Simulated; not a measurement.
# Sn4Gd4Ni4, r2SCAN: a self-consistent calculation at fixed positions

Program: an electronic-structure code (development build), plane waves with its own PAW datasets. The cell is disordered. It was generated, and needn't be a real material.

## Input

Lengths are in Å, energies in eV and positions fractional. Keys for the starting density, mixing and convergence are left out.

```yaml
crystal:
  lattice:
    - [6.40347, -0.020028, -0.693524]
    - [0.517818, 7.479517, -0.522229]
    - [-0.368017, 0.479764, 5.974325]
  atoms:
    - { symbol: Sn, position: [0.990075, 0.445316, 0.639708] }
    - { symbol: Sn, position: [0.858081, 0.125734, 0.509358] }
    - { symbol: Sn, position: [0.326872, 0.367865, 0.193622] }
    - { symbol: Sn, position: [0.269806, 0.049185, 0.677891] }
    - { symbol: Gd, position: [0.58971, 0.690331, 0.527668] }
    - { symbol: Gd, position: [0.035516, 0.069502, 0.077192] }
    - { symbol: Gd, position: [0.595929, 0.312342, 0.827033] }
    - { symbol: Gd, position: [0.383564, 0.727285, 0.994106] }
    - { symbol: Ni, position: [0.139486, 0.64358, 0.355418] }
    - { symbol: Ni, position: [0.855562, 0.612845, 0.990874] }
    - { symbol: Ni, position: [0.476129, 0.053966, 0.342825] }
    - { symbol: Ni, position: [0.992403, 0.81977, 0.697248] }
kpoints:
  mp_grid: { grid: [3, 3, 3], shift: [0.0, 0.5, 0.0] }
magnetization:
  spin_polarized: false
scf:
  occupations: { method: fermi_dirac }
  lower_state_search: standard
hamiltonian:
  pseudopotentials: { kind: paw }
  xc: r2scan
basis:
  ecutwfc: 500
```

## Result

- Free energy: -84888.3430 eV per cell, -7074.0286 eV per atom (its zero depends on the PAW datasets)
- Energy extrapolated to zero smearing: -84888.0639 eV per cell
- Valence electrons: 200
- k-points at the start of the run: 14
- Spin: not polarised

Electrons near each atom are the smooth valence density's integral over a sphere (radii in Å: Sn 1.40, Gd 1.40, Ni 1.38). The spheres may overlap, only waves up to 11 Å⁻¹ are summed, and the values aren't ionic charges.

| Atom | Electrons |
|---|---|
| Sn 1 | 12.35 |
| Sn 2 | 12.56 |
| Sn 3 | 12.38 |
| Sn 4 | 12.50 |
| Gd 5 | 15.89 |
| Gd 6 | 15.90 |
| Gd 7 | 15.92 |
| Gd 8 | 15.91 |
| Ni 9 | 17.45 |
| Ni 10 | 17.35 |
| Ni 11 | 17.55 |
| Ni 12 | 17.62 |

Long-wave Fourier components of the smooth valence density, as its integral over the cell times exp(-iG·r), in electrons:

| h k l | d, Å | Re | Im |
|---|---|---|---|
| 0 1 0 | 7.494 | 0.59 | 17.3 |
| 1 0 0 | 6.331 | 11.5 | -10.8 |
| 0 0 1 | 5.918 | -8.00 | 8.59 |
| 1 1 0 | 5.026 | 1.72 | 3.43 |
| 1 0 -1 | 4.742 | 22.9 | -16.4 |
| 0 1 1 | 4.688 | -17.3 | -2.28 |
| 1 -1 0 | 4.667 | -6.73 | -23.0 |
| 0 1 -1 | 4.603 | -8.79 | 1.29 |
| 1 1 -1 | 4.084 | -1.39 | -21.5 |
| 1 0 1 | 3.999 | -21.5 | 12.6 |
| 1 -1 -1 | 3.935 | -8.83 | -22.0 |
| 0 2 0 | 3.747 | -6.33 | -39.5 |
| 1 1 1 | 3.619 | 24.1 | 2.87 |
| 1 -1 1 | 3.443 | 41.4 | -3.68 |

This state isn't known to be the ground state.
